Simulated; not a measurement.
# Ge2O2Cl2, a composed functional: a self-consistent calculation at fixed positions

Program: an electronic-structure code (development build), plane waves with its own PAW datasets. The cell is a known structure type with other elements put in, then strained and with its atoms displaced. It was generated, and needn't be a real material.

## Input

Lengths are in Å, energies in eV and positions fractional. Keys for the starting density, mixing and convergence are left out.

```yaml
crystal:
  lattice:
    - [3.772809, -0.003016, 0.105068]
    - [-0.003016, 3.944872, 0.041957]
    - [0.177872, 0.071029, 6.494661]
  atoms:
    - { symbol: Ge, position: [0.005253, 0.508988, 0.18682] }
    - { symbol: Ge, position: [0.50153, 0.999448, 0.829146] }
    - { symbol: O, position: [0.006955, 0.001739, 0.990477] }
    - { symbol: O, position: [0.503688, 0.498473, 0.997103] }
    - { symbol: Cl, position: [0.002311, 0.504974, 0.637051] }
    - { symbol: Cl, position: [0.50267, 0.001131, 0.358369] }
kpoints:
  mp_grid: { grid: [5, 5, 3], shift: [0.0, 0.5, 0.0] }
magnetization:
  spin_polarized: false
scf:
  occupations: { method: cold, width: 0.0228 }
  lower_state_search: "off"
hamiltonian:
  pseudopotentials: { kind: paw }
  xc: { exchange: b88, correlation: lda }
basis:
  ecutwfc: 420
```

## Result

- Free energy: -12035.4245 eV per cell, -2005.9041 eV per atom (its zero depends on the PAW datasets)
- Energy extrapolated to zero smearing: -12035.4241 eV per cell
- Valence electrons: 54
- k-points at the start of the run: 38
- Spin: not polarised

Electrons near each atom are the smooth valence density's integral over a sphere (radii in Å: Ge 1.40, O 0.95, Cl 1.28). The spheres may overlap, only waves up to 11 Å⁻¹ are summed, and the values aren't ionic charges.

| Atom | Electrons |
|---|---|
| Ge 1 | 12.38 |
| Ge 2 | 12.47 |
| O 3 | 5.56 |
| O 4 | 5.55 |
| Cl 5 | 6.19 |
| Cl 6 | 6.20 |

Long-wave Fourier components of the smooth valence density, as its integral over the cell times exp(-iG·r), in electrons:

| h k l | d, Å | Re | Im |
|---|---|---|---|
| 0 0 1 | 6.486 | 14.3 | -0.22 |
| 0 1 0 | 3.944 | -0.02 | 0.65 |
| 1 0 0 | 3.768 | 0.03 | -0.32 |
| 0 1 1 | 3.403 | 1.36 | 12.2 |
| 1 0 1 | 3.340 | -1.27 | -11.9 |
| 0 1 -1 | 3.338 | 0.60 | -12.0 |
| 0 0 2 | 3.243 | -4.47 | 1.93 |
| 1 0 -1 | 3.183 | -0.68 | 11.4 |
| 1 -1 0 | 2.728 | -15.8 | -0.39 |
| 1 1 0 | 2.721 | -15.7 | 0.79 |
| 1 1 1 | 2.560 | 4.58 | 0.66 |
| 1 -1 1 | 2.538 | 3.63 | 0.48 |
| 0 1 2 | 2.532 | 1.58 | 18.5 |
| 1 0 2 | 2.528 | -1.54 | -18.2 |

This state isn't known to be the ground state.
